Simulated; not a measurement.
# HPt, a composed functional: a self-consistent calculation at fixed positions

Program: an electronic-structure code (development build), plane waves with its own PAW datasets. The system is an isolated atom, molecule or cluster in a periodic box.

## Input

Lengths are in Å, energies in eV and positions fractional. Keys for the starting density, mixing and convergence are left out.

```yaml
crystal:
  lattice:
    - [12.264911, 0.0, 0.0]
    - [0.0, 12.264911, 0.0]
    - [0.0, 0.0, 12.264911]
  atoms:
    - { symbol: H, position: [0.5, 0.5, 0.443158485], spin: 1.0 }
    - { symbol: Pt, position: [0.5, 0.5, 0.556841515] }
kpoints:
  mp_grid: { grid: [1, 1, 1], shift: [0, 0, 0] }
magnetization:
  spin_polarized: true
scf:
  occupations: { method: fermi_dirac }
hamiltonian:
  pseudopotentials: { kind: paw }
  xc: { exchange: pbe, correlation: pbe, exx: { coeff: 0.096 } }
basis:
  ecutwfc: 420
```

## Result

- Free energy: -12534.4491 eV per cell, -6267.2246 eV per atom (its zero depends on the PAW datasets)
- Valence electrons: 19
- k-points at the start of the run: 1
- Spin: collinear
- Total spin moment of the cell: about 1.0 μB

Electrons near each atom are the smooth valence density's integral over a sphere (radii in Å: H 0.66, Pt 1.40). The spheres may overlap, only waves up to 11 Å⁻¹ are summed, and the values aren't ionic charges. The spin moments are the program's own, from other spheres that don't overlap.

| Atom | Electrons | Spin moment, μB |
|---|---|---|
| H 1 | 0.88 | 0.00 |
| Pt 2 | 16.94 | 0.12 |

Long-wave Fourier components of the smooth valence density, as its integral over the cell times exp(-iG·r), in electrons:

| h k l | d, Å | Re | Im |
|---|---|---|---|
| 0 0 1 | 12.265 | -17.3 | 5.66 |
| 0 1 0 | 12.265 | -18.4 | 0.00 |
| 1 0 0 | 12.265 | -18.4 | 0.00 |
| 0 1 1 | 8.673 | 16.7 | -5.47 |
| 0 1 -1 | 8.673 | 16.7 | 5.47 |
| 1 0 1 | 8.673 | 16.7 | -5.47 |
| 1 0 -1 | 8.673 | 16.7 | 5.47 |
| 1 1 0 | 8.673 | 17.8 | 0.00 |
| 1 -1 0 | 8.673 | 17.8 | 0.00 |
| 1 1 1 | 7.081 | -16.2 | 5.29 |
| 1 1 -1 | 7.081 | -16.2 | -5.29 |
| 1 -1 1 | 7.081 | -16.2 | 5.29 |
| 1 -1 -1 | 7.081 | -16.2 | -5.29 |
| 0 0 2 | 6.133 | 12.8 | -9.68 |

This state isn't known to be the ground state.
